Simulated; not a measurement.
# Ag2Y2, PBEsol: a self-consistent calculation at fixed positions

Program: an electronic-structure code (development build), plane waves with its own PAW datasets. The cell is a known structure type with other elements put in, at an estimated volume, with no exact symmetry. It was generated, and needn't be a real material.

## Input

Lengths are in Å, energies in eV and positions fractional. Keys for the starting density, mixing and convergence are left out.

```yaml
crystal:
  lattice:
    - [3.63105357, 0.02743078, -3.59172275]
    - [0.01388859, 3.57843204, -0.01354219]
    - [3.54516586, 0.00034641, 3.50583403]
  atoms:
    - { symbol: Ag, position: [0.988223, 0.031285, 0.027217] }
    - { symbol: Ag, position: [0.530359, 0.944415, 0.486516] }
    - { symbol: "Y", position: [0.055314, 0.450583, 0.502299] }
    - { symbol: "Y", position: [0.488554, 0.536627, 0.030943] }
kpoints:
  mp_grid: { grid: [4, 5, 4], shift: [0.5, 0.5, 0.5] }
magnetization:
  spin_polarized: false
scf:
  occupations: { method: fermi_dirac }
  lower_state_search: "off"
hamiltonian:
  pseudopotentials: { kind: paw }
  xc: pbesol
basis:
  ecutwfc: 420
```

## Result

- Free energy: -22635.6708 eV per cell, -5658.9177 eV per atom (its zero depends on the PAW datasets)
- Energy extrapolated to zero smearing: -22635.6203 eV per cell
- Valence electrons: 60
- k-points at the start of the run: 40
- Spin: not polarised

Electrons near each atom are the smooth valence density's integral over a sphere (radii in Å: Ag 1.40, Y 1.40). The spheres may overlap, only waves up to 11 Å⁻¹ are summed, and the values aren't ionic charges.

| Atom | Electrons |
|---|---|
| Ag 1 | 18.17 |
| Ag 2 | 18.20 |
| Y 3 | 8.89 |
| Y 4 | 8.91 |

Long-wave Fourier components of the smooth valence density, as the integral over the cell of the density times exp(-iG·r), in electrons:

| h k l | d, Å | Re | Im |
|---|---|---|---|
| 1 0 0 | 5.107 | -0.22 | 0.94 |
| 0 0 1 | 4.986 | -0.33 | -5.60 |
| 1 0 1 | 3.587 | 16.1 | 0.14 |
| 0 1 0 | 3.578 | 15.1 | 1.60 |
| 1 0 -1 | 3.548 | 15.4 | -0.02 |
| 1 1 0 | 2.946 | 0.01 | -4.20 |
| 1 -1 0 | 2.916 | 2.13 | 14.2 |
| 0 1 1 | 2.907 | 0.55 | -6.10 |
| 0 1 -1 | 2.907 | 0.17 | -1.76 |
| 2 0 0 | 2.553 | 28.5 | -4.57 |
| 1 1 1 | 2.543 | 29.2 | -2.20 |
| 1 1 -1 | 2.529 | 30.1 | 1.39 |
| 1 -1 1 | 2.524 | 28.0 | -5.84 |
| 1 -1 -1 | 2.510 | 25.5 | -2.21 |

This state isn't known to be the ground state.
